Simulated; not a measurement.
# ONH, B3LYP5: a self-consistent calculation at fixed positions

Program: an electronic-structure code (development build), plane waves with its own PAW datasets. The system is an isolated atom, molecule or cluster in a periodic box.

## Input

Lengths are in Å, energies in eV and positions fractional. Keys for the starting density, mixing and convergence are left out.

```yaml
crystal:
  lattice:
    - [11.380345, 0.0, 0.0]
    - [0.0, 11.082255, 0.0]
    - [0.0, 0.0, 11.497741]
  atoms:
    - { symbol: O, position: [0.446862189, 0.458881892, 0.557700415] }
    - { symbol: "N", position: [0.513571901, 0.541118108, 0.530841384] }
    - { symbol: H, position: [0.553137811, 0.537936478, 0.442299585] }
kpoints:
  mp_grid: { grid: [1, 1, 1], shift: [0, 0, 0] }
magnetization:
  spin_polarized: false
scf:
  occupations: { method: fixed }
hamiltonian:
  pseudopotentials: { kind: paw }
  xc: b3lyp5
basis:
  ecutwfc: 420
```

## Result

- Free energy: -965.7394 eV per cell, -321.9131 eV per atom (its zero depends on the PAW datasets)
- Valence electrons: 12
- k-points at the start of the run: 1
- Spin: not polarised

Electrons near each atom are the smooth valence density's integral over a sphere (radii in Å: O 0.95, N 1.02, H 0.66). The spheres may overlap, only waves up to 11 Å⁻¹ are summed, and the values aren't ionic charges.

| Atom | Electrons |
|---|---|
| O 1 | 5.88 |
| N 2 | 5.44 |
| H 3 | 0.83 |

Long-wave Fourier components of the smooth valence density, as its integral over the cell times exp(-iG·r), in electrons:

| h k l | d, Å | Re | Im |
|---|---|---|---|
| 0 0 1 | 11.498 | -11.1 | 2.81 |
| 1 0 0 | 11.380 | -11.3 | -1.28 |
| 0 1 0 | 11.082 | -11.2 | -0.06 |
| 1 0 1 | 8.088 | 11.1 | -1.49 |
| 1 0 -1 | 8.088 | 9.74 | 3.78 |
| 0 1 1 | 7.979 | 10.7 | -2.62 |
| 0 1 -1 | 7.979 | 10.1 | 2.64 |
| 1 1 0 | 7.940 | 9.84 | 1.20 |
| 1 -1 0 | 7.940 | 11.2 | 1.21 |
| 1 1 1 | 6.533 | -10.1 | 1.24 |
| 1 1 -1 | 6.533 | -8.20 | -3.31 |
| 1 -1 1 | 6.533 | -10.8 | 1.51 |
| 1 -1 -1 | 6.533 | -10.0 | -3.76 |
| 0 0 2 | 5.749 | 8.74 | -4.91 |

This state isn't known to be the ground state.
